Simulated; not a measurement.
# Li3LaBi2, PBE: a self-consistent calculation at fixed positions

Program: an electronic-structure code (development build), plane waves with its own PAW datasets. The cell is strained, with displaced atoms. It was generated, and needn't be a real material.

## Input

Lengths are in Å, energies in eV and positions fractional. Keys for the starting density, mixing and convergence are left out.

```yaml
crystal:
  lattice:
    - [4.957853, 0.04472, -0.041555]
    - [-2.440198, 4.136355, -0.019785]
    - [-0.066678, -0.075153, 7.587768]
  atoms:
    - { symbol: Li, position: [0.318754, 0.682389, 0.655102] }
    - { symbol: Li, position: [0.710613, 0.364937, 0.366954] }
    - { symbol: Li, position: [0.977892, 0.974023, 0.494998] }
    - { symbol: La, position: [0.96419, 0.000505, 0.989093] }
    - { symbol: Bi, position: [0.346895, 0.680469, 0.269219] }
    - { symbol: Bi, position: [0.681421, 0.280125, 0.736187] }
kpoints:
  mp_grid: { grid: [4, 4, 3], shift: [0.0, 0.0, 0.5] }
magnetization:
  spin_polarized: false
scf:
  occupations: { method: fermi_dirac }
  lower_state_search: "off"
hamiltonian:
  pseudopotentials: { kind: paw }
  xc: pbe
basis:
  ecutwfc: 420
```

## Result

- Free energy: -31661.1585 eV per cell, -5276.8598 eV per atom (its zero depends on the PAW datasets)
- Energy extrapolated to zero smearing: -31661.1506 eV per cell
- Valence electrons: 50
- k-points at the start of the run: 26
- Spin: not polarised

Electrons near each atom are the smooth valence density's integral over a sphere (radii in Å: Li 1.40, La 1.40, Bi 1.40). The spheres may overlap, only waves up to 11 Å⁻¹ are summed, and the values aren't ionic charges.

| Atom | Electrons |
|---|---|
| Li 1 | 2.73 |
| Li 2 | 2.67 |
| Li 3 | 2.47 |
| La 4 | 8.14 |
| Bi 5 | 12.96 |
| Bi 6 | 13.04 |

Long-wave Fourier components of the smooth valence density, as its integral over the cell times exp(-iG·r), in electrons:

| h k l | d, Å | Re | Im |
|---|---|---|---|
| 0 0 1 | 7.586 | 0.30 | 0.79 |
| 1 0 0 | 4.292 | -3.86 | 2.83 |
| 1 -1 0 | 4.224 | -8.57 | 4.27 |
| 0 1 0 | 4.158 | -0.58 | -0.14 |
| 0 0 2 | 3.793 | -12.8 | 1.68 |
| 1 0 -1 | 3.776 | 19.2 | -0.61 |
| 1 -1 -1 | 3.698 | -5.33 | 4.04 |
| 1 0 1 | 3.697 | -8.69 | 2.26 |
| 1 -1 1 | 3.683 | 17.2 | -2.00 |
| 0 1 -1 | 3.676 | -10.1 | -3.46 |
| 0 1 1 | 3.616 | 20.4 | 2.23 |
| 1 0 -2 | 2.877 | 13.7 | 0.29 |
| 0 1 -2 | 2.830 | 10.0 | 0.85 |
| 1 -1 -2 | 2.829 | 14.9 | -2.35 |

This state isn't known to be the ground state.
